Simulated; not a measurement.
# F6MgPd, BLYP +U with spin-orbit coupling: a self-consistent calculation at fixed positions

Program: an electronic-structure code (development build), plane waves with its own PAW datasets. The cell is strained, with displaced atoms. It was generated, and needn't be a real material.

## Input

Lengths are in Å, energies in eV and positions fractional. Keys for the starting density, mixing and convergence are left out.

```yaml
crystal:
  lattice:
    - [2.614992, 4.453263, 0.090442]
    - [-2.485917, 4.378741, 0.039064]
    - [0.003333, -2.876538, 4.286495]
  atoms:
    - { symbol: F, position: [0.226183, 0.628998, 0.787371] }
    - { symbol: F, position: [0.921142, 0.230402, 0.784587] }
    - { symbol: F, position: [0.61042, 0.907913, 0.773369] }
    - { symbol: F, position: [0.759086, 0.379252, 0.22762] }
    - { symbol: F, position: [0.085529, 0.765572, 0.22328] }
    - { symbol: F, position: [0.367979, 0.091156, 0.215226] }
    - { symbol: Mg, position: [0.530627, 0.485271, 0.494267] }
    - { symbol: Pd, position: [0.004165, 0.993311, 0.003417], spin: 1, spin_axis: [0.00065, -0.55723, 0.83036] }
kpoints:
  mp_grid: { grid: [4, 4, 4], shift: [0.5, 0.0, 0.0] }
magnetization:
  noncollinear: true
  spin_orbit: true
scf:
  occupations: { method: fermi_dirac }
hamiltonian:
  pseudopotentials: { kind: paw_fr }
  xc: blyp
  hubbard:
    projectors: all-electron-ortho-atomic
    sites: [{ species: Pd, l: d, u_eff: 3.4 }]
basis:
  ecutwfc: 420
```

## Result

- Free energy: -13778.6538 eV per cell, -1722.3317 eV per atom (its zero depends on the PAW datasets)
- Energy extrapolated to zero smearing: -13778.6538 eV per cell
- Valence electrons: 70
- k-points at the start of the run: 64
- Spin: spinor wavefunctions, with every site's spin moment under 0.01 μB

Electrons near each atom are the smooth valence density's integral over a sphere (radii in Å: F 0.96, Mg 1.40, Pd 1.40). The spheres may overlap, only waves up to 11 Å⁻¹ are summed, and the values aren't ionic charges.

| Atom | Electrons |
|---|---|
| F 1 | 6.81 |
| F 2 | 6.80 |
| F 3 | 6.70 |
| F 4 | 6.78 |
| F 5 | 6.81 |
| F 6 | 6.74 |
| Mg 7 | 9.23 |
| Pd 8 | 19.18 |

Eigenvalues of the Hubbard occupation matrices (spin and orbital together):

- Pd 8 4d: 0.47 0.47 0.47 0.47 0.98 0.98 0.98 0.98 0.98 0.98

Long-wave Fourier components of the smooth valence density, as its integral over the cell times exp(-iG·r), in electrons:

| h k l | d, Å | Re | Im |
|---|---|---|---|
| 0 0 1 | 4.328 | 13.0 | -0.68 |
| 1 0 0 | 4.271 | 9.17 | 0.42 |
| 1 1 -1 | 4.141 | 8.32 | 2.22 |
| 0 1 0 | 4.131 | 8.78 | 0.12 |
| 1 1 0 | 3.701 | 23.2 | -1.33 |
| 1 0 -1 | 3.627 | 22.9 | -2.60 |
| 0 1 -1 | 3.624 | 23.7 | 0.64 |
| 1 0 1 | 2.668 | 15.5 | -2.26 |
| 0 1 1 | 2.601 | 14.4 | 1.42 |
| 2 1 -1 | 2.580 | 3.27 | -3.17 |
| 1 1 -2 | 2.578 | 14.7 | -1.25 |
| 1 -1 0 | 2.549 | 2.32 | -3.11 |
| 1 2 -1 | 2.517 | 0.28 | -0.09 |
| 1 1 1 | 2.268 | 1.58 | -0.10 |

This state isn't known to be the ground state.
